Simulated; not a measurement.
# Os2Sb4, r2SCAN: a self-consistent calculation at fixed positions

Program: an electronic-structure code (development build), plane waves with its own PAW datasets. The cell is strained, with displaced atoms. It was generated, and needn't be a real material.

## Input

Lengths are in Å, energies in eV and positions fractional. Keys for the starting density, mixing and convergence are left out.

```yaml
crystal:
  lattice:
    - [6.067003, 0.055326, 0.011387]
    - [0.062275, 6.675685, -0.01246]
    - [0.006154, -0.005983, 3.226569]
  atoms:
    - { symbol: Os, position: [0.990469, 0.033633, 0.013986] }
    - { symbol: Os, position: [0.453113, 0.489141, 0.447652] }
    - { symbol: Sb, position: [0.166198, 0.369624, 0.007775] }
    - { symbol: Sb, position: [0.785806, 0.657046, 0.953566] }
    - { symbol: Sb, position: [0.666073, 0.134026, 0.457595] }
    - { symbol: Sb, position: [0.297625, 0.847595, 0.464332] }
kpoints:
  mp_grid: { grid: [3, 3, 6], shift: [0.5, 0.5, 0.0] }
magnetization:
  spin_polarized: false
scf:
  occupations: { method: fermi_dirac }
  lower_state_search: "off"
hamiltonian:
  pseudopotentials: { kind: paw }
  xc: r2scan
basis:
  ecutwfc: 500
```

## Result

- Free energy: -48791.0075 eV per cell, -8131.8346 eV per atom (its zero depends on the PAW datasets)
- Energy extrapolated to zero smearing: -48790.9985 eV per cell
- Valence electrons: 92
- k-points at the start of the run: 28
- Spin: not polarised

Electrons near each atom are the smooth valence density's integral over a sphere (radii in Å: Os 1.40, Sb 1.40). The spheres may overlap, only waves up to 11 Å⁻¹ are summed, and the values aren't ionic charges.

| Atom | Electrons |
|---|---|
| Os 1 | 15.02 |
| Os 2 | 15.10 |
| Sb 3 | 13.47 |
| Sb 4 | 13.11 |
| Sb 5 | 13.29 |
| Sb 6 | 13.24 |

Long-wave Fourier components of the smooth valence density, as its integral over the cell times exp(-iG·r), in electrons:

| h k l | d, Å | Re | Im |
|---|---|---|---|
| 0 1 0 | 6.675 | -0.19 | -1.68 |
| 1 0 0 | 6.066 | -0.35 | -2.97 |
| 1 1 0 | 4.531 | 12.4 | 2.90 |
| 1 -1 0 | 4.449 | 12.9 | 7.48 |
| 0 2 0 | 3.337 | 10.4 | -2.54 |
| 0 0 1 | 3.227 | 0.65 | -6.43 |
| 2 0 0 | 3.033 | -7.47 | -0.30 |
| 1 2 0 | 2.947 | 31.1 | -3.30 |
| 0 1 -1 | 2.909 | -1.00 | 0.26 |
| 1 -2 0 | 2.902 | -30.7 | -2.59 |
| 0 1 1 | 2.901 | -6.75 | -2.97 |
| 1 0 1 | 2.853 | 25.9 | 8.36 |
| 1 0 -1 | 2.844 | 32.6 | 0.44 |
| 2 1 0 | 2.781 | -15.5 | -10.9 |

This state isn't known to be the ground state.
